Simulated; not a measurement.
# IrSc3C4, PBE: a self-consistent calculation at fixed positions

Program: an electronic-structure code (development build), plane waves with its own PAW datasets. The cell is a known structure type with other elements put in, then strained and with its atoms displaced. It was generated, and needn't be a real material.

## Input

Lengths are in Å, energies in eV and positions fractional. Keys for the starting density, mixing and convergence are left out.

```yaml
crystal:
  lattice:
    - [-0.005394, 4.452259, 0.031956]
    - [3.396549, -0.004187, 0.005739]
    - [1.685441, 2.180219, -6.040237]
  atoms:
    - { symbol: Ir, position: [0.974057, 0.506725, 0.008179] }
    - { symbol: Sc, position: [0.534237, 0.013595, 0.001057] }
    - { symbol: Sc, position: [0.784578, 0.83147, 0.379504] }
    - { symbol: Sc, position: [0.156337, 0.224455, 0.644199] }
    - { symbol: C, position: [0.477234, 0.621551, 0.746315] }
    - { symbol: C, position: [0.773728, 0.669715, 0.743049] }
    - { symbol: C, position: [0.55844, 0.385427, 0.223023] }
    - { symbol: C, position: [0.230851, 0.383878, 0.252381] }
kpoints:
  mp_grid: { grid: [4, 6, 3], shift: [0.5, 0.5, 0.5] }
magnetization:
  spin_polarized: false
scf:
  occupations: { method: fermi_dirac }
  lower_state_search: "off"
hamiltonian:
  pseudopotentials: { kind: paw }
  xc: pbe
basis:
  ecutwfc: 420
```

## Result

- Free energy: -19348.8949 eV per cell, -2418.6119 eV per atom (its zero depends on the PAW datasets)
- Energy extrapolated to zero smearing: -19348.8407 eV per cell
- Valence electrons: 66
- k-points at the start of the run: 36
- Spin: not polarised

Electrons near each atom are the smooth valence density's integral over a sphere (radii in Å: Ir 1.40, Sc 1.40, C 1.06). The spheres may overlap, only waves up to 11 Å⁻¹ are summed, and the values aren't ionic charges.

| Atom | Electrons |
|---|---|
| Ir 1 | 16.58 |
| Sc 2 | 10.25 |
| Sc 3 | 9.88 |
| Sc 4 | 9.87 |
| C 5 | 4.32 |
| C 6 | 4.43 |
| C 7 | 4.46 |
| C 8 | 4.11 |

Long-wave Fourier components of the smooth valence density, as its integral over the cell times exp(-iG·r), in electrons:

| h k l | d, Å | Re | Im |
|---|---|---|---|
| 0 0 1 | 6.059 | 11.8 | 0.17 |
| 1 0 0 | 4.198 | 5.98 | 5.63 |
| 1 0 1 | 4.159 | 6.54 | 3.92 |
| 0 1 0 | 3.273 | -6.38 | -0.30 |
| 0 1 1 | 3.268 | -5.16 | -0.96 |
| 0 0 2 | 3.029 | 5.91 | -2.01 |
| 1 0 -1 | 3.013 | -4.99 | 0.59 |
| 1 0 2 | 2.970 | -4.03 | 2.02 |
| 1 -1 0 | 2.704 | 1.63 | 3.24 |
| 1 1 1 | 2.697 | 1.61 | -0.14 |
| 0 1 -1 | 2.604 | -7.28 | -0.36 |
| 0 1 2 | 2.595 | -7.70 | 4.18 |
| 1 1 0 | 2.474 | -20.6 | 0.68 |
| 1 -1 -1 | 2.474 | -18.4 | -5.25 |

This state isn't known to be the ground state.
